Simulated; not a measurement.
# B6Cr2Th, PBE: a self-consistent calculation at fixed positions

Program: an electronic-structure code (development build), plane waves with its own PAW datasets. The cell is strained, with displaced atoms. It was generated, and needn't be a real material.

## Input

Lengths are in Å, energies in eV and positions fractional. Keys for the starting density, mixing and convergence are left out.

```yaml
crystal:
  lattice:
    - [-1.556881, 3.301276, 4.313414]
    - [3.200433, 0.003157, 0.030237]
    - [1.563469, 3.342407, -4.343338]
  atoms:
    - { symbol: B, position: [0.513386, 0.298239, 0.890654] }
    - { symbol: B, position: [0.106064, 0.245168, 0.501256] }
    - { symbol: B, position: [0.442008, 0.722257, 0.053962] }
    - { symbol: B, position: [0.916358, 0.703705, 0.539547] }
    - { symbol: Cr, position: [0.344433, 0.909291, 0.659546] }
    - { symbol: Cr, position: [0.649524, 0.156244, 0.316992] }
    - { symbol: Th, position: [0.014829, 0.988772, 0.047727] }
    - { symbol: B, position: [0.637331, 0.47041, 0.667282] }
    - { symbol: B, position: [0.359302, 0.495736, 0.394167] }
kpoints:
  mp_grid: { grid: [4, 6, 4], shift: [0.5, 0.0, 0.0] }
magnetization:
  spin_polarized: false
scf:
  occupations: { method: fermi_dirac }
  lower_state_search: "off"
hamiltonian:
  pseudopotentials: { kind: paw }
  xc: pbe
basis:
  ecutwfc: 420
```

## Result

- Free energy: -20926.5779 eV per cell, -2325.1753 eV per atom (its zero depends on the PAW datasets)
- Energy extrapolated to zero smearing: -20926.5098 eV per cell
- Valence electrons: 58
- k-points at the start of the run: 48
- Spin: not polarised

Electrons near each atom are the smooth valence density's integral over a sphere (radii in Å: B 1.15, Cr 1.40, Th 1.40). The spheres may overlap, only waves up to 11 Å⁻¹ are summed, and the values aren't ionic charges.

| Atom | Electrons |
|---|---|
| B 1 | 3.49 |
| B 2 | 3.47 |
| B 3 | 3.06 |
| B 4 | 3.01 |
| Cr 5 | 14.72 |
| Cr 6 | 13.77 |
| Th 7 | 8.69 |
| B 8 | 3.39 |
| B 9 | 3.32 |

Long-wave Fourier components of the smooth valence density, as the integral over the cell of the density times exp(-iG·r), in electrons:

| h k l | d, Å | Re | Im |
|---|---|---|---|
| 0 0 1 | 5.300 | -7.33 | -1.37 |
| 1 0 0 | 5.254 | -9.55 | -1.98 |
| 1 0 -1 | 4.343 | -5.70 | 2.81 |
| 1 0 1 | 3.322 | 17.9 | -0.29 |
| 0 1 0 | 3.021 | 13.3 | -2.89 |
| 1 -1 -1 | 2.985 | 3.56 | 1.24 |
| 0 1 1 | 2.885 | -11.4 | 1.47 |
| 1 -1 0 | 2.881 | -11.5 | -5.13 |
| 1 0 -2 | 2.663 | 18.9 | -1.00 |
| 0 0 2 | 2.650 | -4.16 | -3.04 |
| 2 0 -1 | 2.646 | 19.0 | -0.51 |
| 2 0 0 | 2.627 | -0.81 | -0.38 |
| 0 1 -1 | 2.424 | 6.42 | 0.36 |
| 1 1 0 | 2.418 | 5.54 | -0.45 |

This state isn't known to be the ground state. Spin polarisation was switched off, and a magnetic state may lie much lower.
